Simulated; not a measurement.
# Y2Se6Ag2Ba2, a composed functional: a self-consistent calculation at fixed positions

Program: an electronic-structure code (development build), plane waves with its own PAW datasets. The cell is disordered. It was generated, and needn't be a real material.

## Input

Lengths are in Å, energies in eV and positions fractional. Keys for the starting density, mixing and convergence are left out.

```yaml
crystal:
  lattice:
    - [7.310452, -0.864662, 0.008981]
    - [-1.561653, 6.754879, 0.706265]
    - [0.60029, 0.906269, 7.094155]
  atoms:
    - { symbol: "Y", position: [0.79397, 0.290683, 0.384766] }
    - { symbol: "Y", position: [0.605909, 0.634824, 0.67235] }
    - { symbol: Se, position: [0.908384, 0.031201, 0.721767] }
    - { symbol: Se, position: [0.726033, 0.593409, 0.060725] }
    - { symbol: Se, position: [0.309663, 0.03277, 0.462071] }
    - { symbol: Se, position: [0.473319, 0.228877, 0.070336] }
    - { symbol: Ag, position: [0.831782, 0.345465, 0.851872] }
    - { symbol: Ag, position: [0.509395, 0.018515, 0.771424] }
    - { symbol: Se, position: [0.118096, 0.799932, 0.804615] }
    - { symbol: Se, position: [0.206427, 0.465712, 0.9067] }
    - { symbol: Ba, position: [0.318842, 0.502899, 0.312981] }
    - { symbol: Ba, position: [0.016465, 0.991596, 0.155165] }
kpoints:
  mp_grid: { grid: [3, 3, 3], shift: [0.0, 0.0, 0.0] }
magnetization:
  spin_polarized: false
scf:
  occupations: { method: fermi_dirac }
  lower_state_search: "off"
hamiltonian:
  pseudopotentials: { kind: paw }
  xc:
    exchange: { pbe: { weight: 1.0, kappa: 1.055, mu: 0.2616 } }
    correlation: lyp
basis:
  ecutwfc: 420
```

## Result

- Free energy: -67955.4901 eV per cell, -5662.9575 eV per atom (its zero depends on the PAW datasets)
- Energy extrapolated to zero smearing: -67955.3366 eV per cell
- Valence electrons: 176
- k-points at the start of the run: 14
- Spin: not polarised

Electrons near each atom are the smooth valence density's integral over a sphere (radii in Å: Y 1.40, Se 1.40, Ag 1.40, Ba 1.40). The spheres may overlap, only waves up to 11 Å⁻¹ are summed, and the values aren't ionic charges.

| Atom | Electrons |
|---|---|
| Y 1 | 8.81 |
| Y 2 | 8.78 |
| Se 3 | 15.07 |
| Se 4 | 15.16 |
| Se 5 | 15.01 |
| Se 6 | 15.08 |
| Ag 7 | 18.09 |
| Ag 8 | 18.02 |
| Se 9 | 15.02 |
| Se 10 | 15.10 |
| Ba 11 | 7.44 |
| Ba 12 | 7.47 |

Long-wave Fourier components of the smooth valence density, as its integral over the cell times exp(-iG·r), in electrons:

| h k l | d, Å | Re | Im |
|---|---|---|---|
| 0 0 1 | 6.947 | 30.4 | 40.9 |
| 1 0 0 | 6.855 | -4.01 | 5.13 |
| 0 1 0 | 6.368 | 7.85 | -19.2 |
| 1 -1 0 | 5.822 | -12.6 | -23.0 |
| 0 1 1 | 5.388 | -37.1 | 11.1 |
| 1 0 1 | 5.291 | -4.13 | 21.2 |
| 1 -1 -1 | 4.684 | 12.6 | 15.9 |
| 1 0 -1 | 4.551 | 10.6 | -1.77 |
| 1 -1 1 | 4.269 | -12.6 | -29.4 |
| 0 1 -1 | 4.214 | -18.6 | -20.1 |
| 1 1 0 | 4.004 | 6.24 | -4.65 |
| 1 1 1 | 3.896 | -8.13 | 22.2 |
| 2 -1 0 | 3.606 | 6.42 | 18.0 |
| 0 0 2 | 3.474 | -13.6 | 19.4 |

This state isn't known to be the ground state.
